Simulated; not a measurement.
# GeBiSr2P4O16, r2SCAN: a self-consistent calculation at fixed positions

Program: an electronic-structure code (development build), plane waves with its own PAW datasets. The cell is a crystal's, with a point defect. It was generated, and needn't be a real material.

## Input

Lengths are in Å, energies in eV and positions fractional. Keys for the starting density, mixing and convergence are left out.

```yaml
crystal:
  lattice:
    - [3.946581, 7.665502, 0.042215]
    - [3.940144, -2.551839, -0.001914]
    - [-3.43807, -2.588421, -7.408795]
  atoms:
    - { symbol: Ge, position: [0.996672, 0.990788, 0.003505] }
    - { symbol: Bi, position: [0.490214, 0.490677, 0.004826] }
    - { symbol: Sr, position: [0.759975, 0.738779, 0.505468] }
    - { symbol: Sr, position: [0.25212, 0.248714, 0.525447] }
    - { symbol: P, position: [0.064866, 0.434279, 0.772421] }
    - { symbol: P, position: [0.587397, 0.943134, 0.783679] }
    - { symbol: P, position: [0.426194, 0.051015, 0.222016] }
    - { symbol: P, position: [0.912285, 0.531601, 0.191551] }
    - { symbol: O, position: [0.09492, 0.332385, 0.957075] }
    - { symbol: O, position: [0.581561, 0.828484, 0.944207] }
    - { symbol: O, position: [0.421114, 0.190764, 0.054222] }
    - { symbol: O, position: [0.910119, 0.653698, 0.05281] }
    - { symbol: O, position: [0.953974, 0.283654, 0.603897] }
    - { symbol: O, position: [0.449844, 0.80329, 0.596062] }
    - { symbol: O, position: [0.543496, 0.239508, 0.394051] }
    - { symbol: O, position: [0.032477, 0.712576, 0.391019] }
    - { symbol: O, position: [0.267603, 0.552283, 0.827398] }
    - { symbol: O, position: [0.77405, 0.982149, 0.82665] }
    - { symbol: O, position: [0.473018, 0.761101, 0.189122] }
    - { symbol: O, position: [0.986953, 0.243338, 0.195346] }
    - { symbol: O, position: [0.222851, 0.99735, 0.154357] }
    - { symbol: O, position: [0.727292, 0.482901, 0.178525] }
    - { symbol: O, position: [0.014843, 0.763029, 0.812942] }
    - { symbol: O, position: [0.537405, 0.255192, 0.839644] }
kpoints:
  mp_grid: { grid: [3, 4, 3], shift: [0.5, 0.5, 0.0] }
magnetization:
  spin_polarized: false
scf:
  occupations: { method: fermi_dirac }
  lower_state_search: "off"
hamiltonian:
  pseudopotentials: { kind: paw }
  xc: r2scan
basis:
  ecutwfc: 500
```

## Result

- Free energy: -35961.3910 eV per cell, -1498.3913 eV per atom (its zero depends on the PAW datasets)
- Energy extrapolated to zero smearing: -35961.3465 eV per cell
- Valence electrons: 165
- k-points at the start of the run: 18
- Spin: not polarised

Electrons near each atom are the smooth valence density's integral over a sphere (radii in Å: Ge 1.40, Bi 1.40, Sr 1.40, P 1.39, O 0.95). The spheres may overlap, only waves up to 11 Å⁻¹ are summed, and the values aren't ionic charges.

| Atom | Electrons |
|---|---|
| Ge 1 | 14.75 |
| Bi 2 | 15.00 |
| Sr 3 | 7.96 |
| Sr 4 | 7.92 |
| P 5 | 9.74 |
| P 6 | 9.99 |
| P 7 | 10.22 |
| P 8 | 10.44 |
| O 9 | 5.86 |
| O 10 | 6.02 |
| O 11 | 6.23 |
| O 12 | 6.15 |
| O 13 | 6.15 |
| O 14 | 5.95 |
| O 15 | 6.04 |
| O 16 | 5.88 |
| O 17 | 6.02 |
| O 18 | 6.11 |
| O 19 | 6.15 |
| O 20 | 5.97 |
| O 21 | 6.03 |
| O 22 | 6.10 |
| O 23 | 5.91 |
| O 24 | 6.06 |

Long-wave Fourier components of the smooth valence density, as its integral over the cell times exp(-iG·r), in electrons:

| h k l | d, Å | Re | Im |
|---|---|---|---|
| 1 0 0 | 7.512 | 0.57 | 0.66 |
| 0 0 1 | 7.390 | 36.8 | 0.06 |
| 1 0 -1 | 7.327 | -1.49 | -1.73 |
| 0 1 0 | 4.528 | -0.23 | 0.68 |
| 0 1 -1 | 4.368 | 3.46 | -1.94 |
| 1 0 1 | 4.326 | 0.04 | -0.04 |
| 2 0 -1 | 4.288 | 20.4 | 2.21 |
| 1 -1 0 | 4.281 | 16.5 | -2.31 |
| 1 0 -2 | 4.220 | 2.57 | 0.14 |
| 1 1 -1 | 3.933 | 37.6 | 3.91 |
| 1 -1 -1 | 3.775 | 37.9 | -0.41 |
| 2 0 0 | 3.756 | 40.1 | 2.24 |
| 0 0 2 | 3.695 | 20.5 | -2.84 |
| 2 0 -2 | 3.663 | -9.69 | -0.08 |

This state isn't known to be the ground state.
